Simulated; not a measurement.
# Ta2S4, r2SCAN: a self-consistent calculation at fixed positions

Program: an electronic-structure code (development build), plane waves with its own PAW datasets. The cell is a known structure type with other elements put in, at an estimated volume. It was generated, and needn't be a real material.

## Input

Lengths are in Å, energies in eV and positions fractional. Keys for the starting density, mixing and convergence are left out.

```yaml
crystal:
  lattice:
    - [1.550296, 2.685191, 0.0]
    - [-1.550296, 2.685191, 0.0]
    - [0.0, 0.0, 12.314944]
  atoms:
    - { symbol: Ta, position: [0.33333, 0.33334, 0.25] }
    - { symbol: Ta, position: [0.66666, 0.66667, 0.75] }
    - { symbol: S, position: [0.33333, 0.33334, 0.621] }
    - { symbol: S, position: [0.66666, 0.66667, 0.121] }
    - { symbol: S, position: [0.33333, 0.33334, 0.879] }
    - { symbol: S, position: [0.66667, 0.66667, 0.379] }
kpoints:
  mp_grid: { grid: [7, 7, 2], shift: [0.0, 0.0, 0.5] }
magnetization:
  spin_polarized: false
scf:
  occupations: { method: fermi_dirac, width: 0.0344 }
  lower_state_search: "off"
hamiltonian:
  pseudopotentials: { kind: paw }
  xc: r2scan
basis:
  ecutwfc: 500
```

## Result

- Free energy: -23517.8235 eV per cell, -3919.6372 eV per atom (its zero depends on the PAW datasets)
- Energy extrapolated to zero smearing: -23517.8113 eV per cell
- Valence electrons: 50
- k-points at the start of the run: 8
- Spin: not polarised

Electrons near each atom are the smooth valence density's integral over a sphere (radii in Å: Ta 1.40, S 1.32). The spheres may overlap, only waves up to 11 Å⁻¹ are summed, and the values aren't ionic charges.

| Atom | Electrons |
|---|---|
| Ta 1 | 11.72 |
| Ta 2 | 11.72 |
| S 3 | 5.64 |
| S 4 | 5.64 |
| S 5 | 5.64 |
| S 6 | 5.64 |

Long-wave Fourier components of the smooth valence density, as its integral over the cell times exp(-iG·r), in electrons:

| h k l | d, Å | Re | Im |
|---|---|---|---|
| 0 0 2 | 6.157 | -20.6 | 0.00 |
| 0 0 4 | 3.079 | 2.61 | 0.00 |
| 0 1 0 | 2.685 | -10.1 | 0.00 |
| 1 0 0 | 2.685 | -10.1 | 0.00 |
| 1 1 0 | 2.685 | -10.1 | 0.00 |
| 1 1 1 | 2.623 | 4.70 | 0.00 |
| 1 1 -1 | 2.623 | -4.70 | 0.00 |
| 0 1 1 | 2.623 | -4.70 | 0.00 |
| 0 1 -1 | 2.623 | 4.70 | 0.00 |
| 1 0 1 | 2.623 | -4.70 | 0.00 |
| 1 0 -1 | 2.623 | 4.70 | 0.00 |
| 0 1 2 | 2.461 | 4.92 | 0.00 |
| 0 1 -2 | 2.461 | 4.92 | 0.00 |
| 1 0 2 | 2.461 | 4.92 | 0.00 |

This state isn't known to be the ground state.
